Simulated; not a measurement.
# F6Ti2, PBE +U: a self-consistent calculation at fixed positions

Program: an electronic-structure code (development build), plane waves with its own PAW datasets. The cell matches entry 1540115 of the Crystallography Open Database, at 0.968 times its volume per atom.

## Input

Lengths are in Å, energies in eV and positions fractional. Keys for the starting density, mixing and convergence are left out.

```yaml
crystal:
  lattice:
    - [2.68741904, 1.55157919, 4.49802669]
    - [-2.68741904, 1.55157919, 4.49802669]
    - [0.0, -3.10316827, 4.49802669]
  atoms:
    - { symbol: F, position: [0.8103, 0.6897, 0.25] }
    - { symbol: F, position: [0.25, 0.8103, 0.6897] }
    - { symbol: F, position: [0.6897, 0.25, 0.8103] }
    - { symbol: F, position: [0.1897, 0.3103, 0.75] }
    - { symbol: F, position: [0.75, 0.1897, 0.3103] }
    - { symbol: F, position: [0.3103, 0.75, 0.1897] }
    - { symbol: Ti, position: [0.0, 0.0, 0.0], spin: 1.0 }
    - { symbol: Ti, position: [0.5, 0.5, 0.5], spin: 1.0 }
kpoints:
  mp_grid: { grid: [4, 4, 4], shift: [0.5, 0.5, 0.5] }
magnetization:
  spin_polarized: true
scf:
  occupations: { method: methfessel_paxton, width: 0.0193 }
hamiltonian:
  pseudopotentials: { kind: paw }
  xc: pbe
  hubbard:
    projectors: all-electron-ortho-atomic
    sites: [{ species: Ti, l: d, u_eff: 2.97 }]
basis:
  ecutwfc: 420
```

## Result

- Free energy: -9855.9107 eV per cell, -1231.9888 eV per atom (its zero depends on the PAW datasets)
- Energy extrapolated to zero smearing: -9855.9107 eV per cell
- Valence electrons: 66
- k-points at the start of the run: 32 (the crystal's symmetry wasn't imposed)
- Spin: collinear
- Total spin moment of the cell: about 2.0 μB

Electrons near each atom are the smooth valence density's integral over a sphere (radii in Å: F 0.96, Ti 1.40). The spheres may overlap, only waves up to 11 Å⁻¹ are summed, and the values aren't ionic charges. The spin moments are the program's own, from other spheres that don't overlap.

| Atom | Electrons | Spin moment, μB |
|---|---|---|
| F 1 | 6.79 | 0.01 |
| F 2 | 6.79 | 0.01 |
| F 3 | 6.79 | 0.01 |
| F 4 | 6.79 | 0.01 |
| F 5 | 6.79 | 0.01 |
| F 6 | 6.79 | 0.01 |
| Ti 7 | 11.71 | 0.71 |
| Ti 8 | 11.71 | 0.71 |

Long-wave Fourier components of the smooth valence density, as its integral over the cell times exp(-iG·r), in electrons:

| h k l | d, Å | Re | Im |
|---|---|---|---|
| 0 0 1 | 4.400 | 0.04 | 0.00 |
| 0 1 0 | 4.400 | -0.04 | 0.00 |
| 0 1 1 | 3.831 | 27.0 | 0.00 |
| 1 0 1 | 3.831 | 27.1 | 0.00 |
| 1 1 0 | 3.831 | 27.1 | 0.00 |
| 1 1 2 | 2.732 | 4.46 | 0.00 |
| 1 2 1 | 2.732 | 4.46 | 0.00 |
| 2 1 1 | 2.732 | 4.40 | 0.00 |
| 0 1 -1 | 2.687 | 1.46 | 0.00 |
| 1 0 -1 | 2.687 | 1.37 | 0.00 |
| 1 -1 0 | 2.687 | 1.37 | 0.00 |
| 2 1 2 | 2.335 | 0.18 | 0.00 |
| 2 2 1 | 2.335 | -0.18 | 0.00 |
| 0 1 2 | 2.307 | 13.2 | 0.00 |

This state isn't known to be the ground state.
